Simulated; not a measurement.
# NiF6Pt, r2SCAN: a self-consistent calculation at fixed positions

Program: an electronic-structure code (development build), plane waves with its own PAW datasets. The cell matches entry 1536617 of the Crystallography Open Database, at 1.022 times its volume per atom.

## Input

Lengths are in Å, energies in eV and positions fractional. Keys for the starting density, mixing and convergence are left out.

```yaml
crystal:
  lattice:
    - [2.48306272, 1.43359853, 4.59341419]
    - [-2.48306272, 1.43359853, 4.59341419]
    - [0.0, -2.86719705, 4.59341419]
  atoms:
    - { symbol: Ni, position: [0.5, 0.5, 0.5] }
    - { symbol: F, position: [0.242, 0.627, 0.882] }
    - { symbol: F, position: [0.882, 0.242, 0.627] }
    - { symbol: F, position: [0.627, 0.882, 0.242] }
    - { symbol: F, position: [0.758, 0.373, 0.118] }
    - { symbol: F, position: [0.118, 0.758, 0.373] }
    - { symbol: F, position: [0.373, 0.118, 0.758] }
    - { symbol: Pt, position: [0.0, 0.0, 0.0] }
kpoints:
  mp_grid: { grid: [5, 5, 5], shift: [0.0, 0.0, 0.0] }
magnetization:
  spin_polarized: true
scf:
  occupations: { method: fermi_dirac, width: 0.1106 }
hamiltonian:
  pseudopotentials: { kind: paw }
  xc: r2scan
basis:
  ecutwfc: 500
```

## Result

- Free energy: -23237.7109 eV per cell, -2904.7139 eV per atom (its zero depends on the PAW datasets)
- Energy extrapolated to zero smearing: -23237.7109 eV per cell
- Valence electrons: 78
- k-points at the start of the run: 23
- Spin: collinear
- Total spin moment of the cell: about 2.0 μB

Electrons near each atom are the smooth valence density's integral over a sphere (radii in Å: Ni 1.38, F 0.96, Pt 1.40). The spheres may overlap, only waves up to 11 Å⁻¹ are summed, and the values aren't ionic charges. The spin moments are the program's own, from other spheres that don't overlap.

| Atom | Electrons | Spin moment, μB |
|---|---|---|
| Ni 1 | 17.69 | 1.70 |
| F 2 | 6.78 | 0.03 |
| F 3 | 6.78 | 0.03 |
| F 4 | 6.78 | 0.03 |
| F 5 | 6.78 | 0.03 |
| F 6 | 6.78 | 0.03 |
| F 7 | 6.78 | 0.03 |
| Pt 8 | 17.77 | 0.04 |

Long-wave Fourier components of the smooth valence density, as its integral over the cell times exp(-iG·r), in electrons:

| h k l | d, Å | Re | Im |
|---|---|---|---|
| 1 1 1 | 4.593 | -1.33 | 0.00 |
| 0 1 0 | 4.106 | -0.76 | 0.00 |
| 1 0 0 | 4.106 | -0.76 | 0.00 |
| 0 0 1 | 4.106 | -0.76 | 0.00 |
| 0 1 1 | 3.648 | 31.2 | 0.00 |
| 1 0 1 | 3.648 | 31.2 | 0.00 |
| 1 1 0 | 3.648 | 31.2 | 0.00 |
| 1 1 2 | 2.689 | 18.2 | 0.00 |
| 1 2 1 | 2.689 | 18.2 | 0.00 |
| 2 1 1 | 2.689 | 18.2 | 0.00 |
| 1 -1 0 | 2.483 | 7.18 | 0.00 |
| 0 1 -1 | 2.483 | 7.18 | 0.00 |
| 1 0 -1 | 2.483 | 7.18 | 0.00 |
| 1 2 2 | 2.321 | -4.40 | 0.00 |

This state isn't known to be the ground state.
